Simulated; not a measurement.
# Li4Co2Sn2S8, r2SCAN +U: a self-consistent calculation at fixed positions

Program: an electronic-structure code (development build), plane waves with its own PAW datasets. The cell is strained, with displaced atoms. It was generated, and needn't be a real material.

## Input

Lengths are in Å, energies in eV and positions fractional. Keys for the starting density, mixing and convergence are left out.

```yaml
crystal:
  lattice:
    - [6.269895, -0.013355, 0.016119]
    - [-0.014145, 6.663534, 0.023623]
    - [0.021818, 0.027917, 7.857203]
  atoms:
    - { symbol: Li, position: [0.315541, 0.181181, 0.45444] }
    - { symbol: Li, position: [0.810315, 0.808226, 0.930889] }
    - { symbol: Li, position: [0.318003, 0.695007, 0.216952] }
    - { symbol: Li, position: [0.796376, 0.365447, 0.694265] }
    - { symbol: Co, position: [0.808914, 0.338465, 0.198541] }
    - { symbol: Co, position: [0.281557, 0.673739, 0.686381] }
    - { symbol: Sn, position: [0.267222, 0.20197, 0.950779] }
    - { symbol: Sn, position: [0.798497, 0.828415, 0.478385] }
    - { symbol: S, position: [0.428342, 0.301721, 0.203013] }
    - { symbol: S, position: [0.939093, 0.704394, 0.718284] }
    - { symbol: S, position: [0.922271, 0.164688, 0.965219] }
    - { symbol: S, position: [0.418143, 0.799879, 0.465047] }
    - { symbol: S, position: [0.385257, 0.843003, 0.941039] }
    - { symbol: S, position: [0.912726, 0.159274, 0.439635] }
    - { symbol: S, position: [0.408888, 0.37998, 0.714208] }
    - { symbol: S, position: [0.910186, 0.642456, 0.202088] }
kpoints:
  mp_grid: { grid: [3, 3, 3], shift: [0.0, 0.0, 0.0] }
magnetization:
  spin_polarized: false
scf:
  occupations: { method: fermi_dirac, width: 0.0377 }
  lower_state_search: "off"
hamiltonian:
  pseudopotentials: { kind: paw }
  xc: r2scan
  hubbard:
    projectors: all-electron-ortho-atomic
    sites: [{ species: Co, l: d, u_eff: 4.32 }]
basis:
  ecutwfc: 500
```

## Result

- Free energy: -30411.4608 eV per cell, -1900.7163 eV per atom (its zero depends on the PAW datasets)
- Energy extrapolated to zero smearing: -30411.4396 eV per cell
- Valence electrons: 122
- k-points at the start of the run: 14
- Spin: not polarised

Electrons near each atom are the smooth valence density's integral over a sphere (radii in Å: Li 1.40, Co 1.39, Sn 1.40, S 1.32). The spheres may overlap, only waves up to 11 Å⁻¹ are summed, and the values aren't ionic charges.

| Atom | Electrons |
|---|---|
| Li 1 | 2.83 |
| Li 2 | 3.20 |
| Li 3 | 2.92 |
| Li 4 | 2.72 |
| Co 5 | 16.65 |
| Co 6 | 17.04 |
| Sn 7 | 12.57 |
| Sn 8 | 12.46 |
| S 9 | 5.44 |
| S 10 | 5.67 |
| S 11 | 5.56 |
| S 12 | 5.57 |
| S 13 | 5.33 |
| S 14 | 5.42 |
| S 15 | 5.53 |
| S 16 | 5.43 |

Eigenvalues of the Hubbard occupation matrices (for one spin):

- Co 5 3d: 0.22 0.64 0.97 0.98 0.99
- Co 6 3d: 0.27 0.67 0.95 0.98 0.98

Long-wave Fourier components of the smooth valence density, as its integral over the cell times exp(-iG·r), in electrons:

| h k l | d, Å | Re | Im |
|---|---|---|---|
| 0 0 1 | 7.857 | -1.14 | 2.09 |
| 0 1 0 | 6.663 | -7.03 | 1.31 |
| 1 0 0 | 6.270 | 5.14 | -2.26 |
| 0 1 1 | 5.100 | -21.6 | -24.5 |
| 0 1 -1 | 5.064 | 19.6 | -25.7 |
| 1 0 1 | 4.914 | 28.5 | -14.8 |
| 1 0 -1 | 4.888 | -27.1 | -1.37 |
| 1 -1 0 | 4.576 | -5.45 | 3.44 |
| 1 1 0 | 4.556 | 7.42 | -2.18 |
| 1 1 1 | 3.957 | -18.5 | -8.82 |
| 1 -1 -1 | 3.956 | 7.37 | -15.8 |
| 1 -1 1 | 3.953 | -9.36 | -4.39 |
| 0 0 2 | 3.929 | -4.96 | -8.66 |
| 1 1 -1 | 3.927 | 7.72 | -15.3 |

This state isn't known to be the ground state.
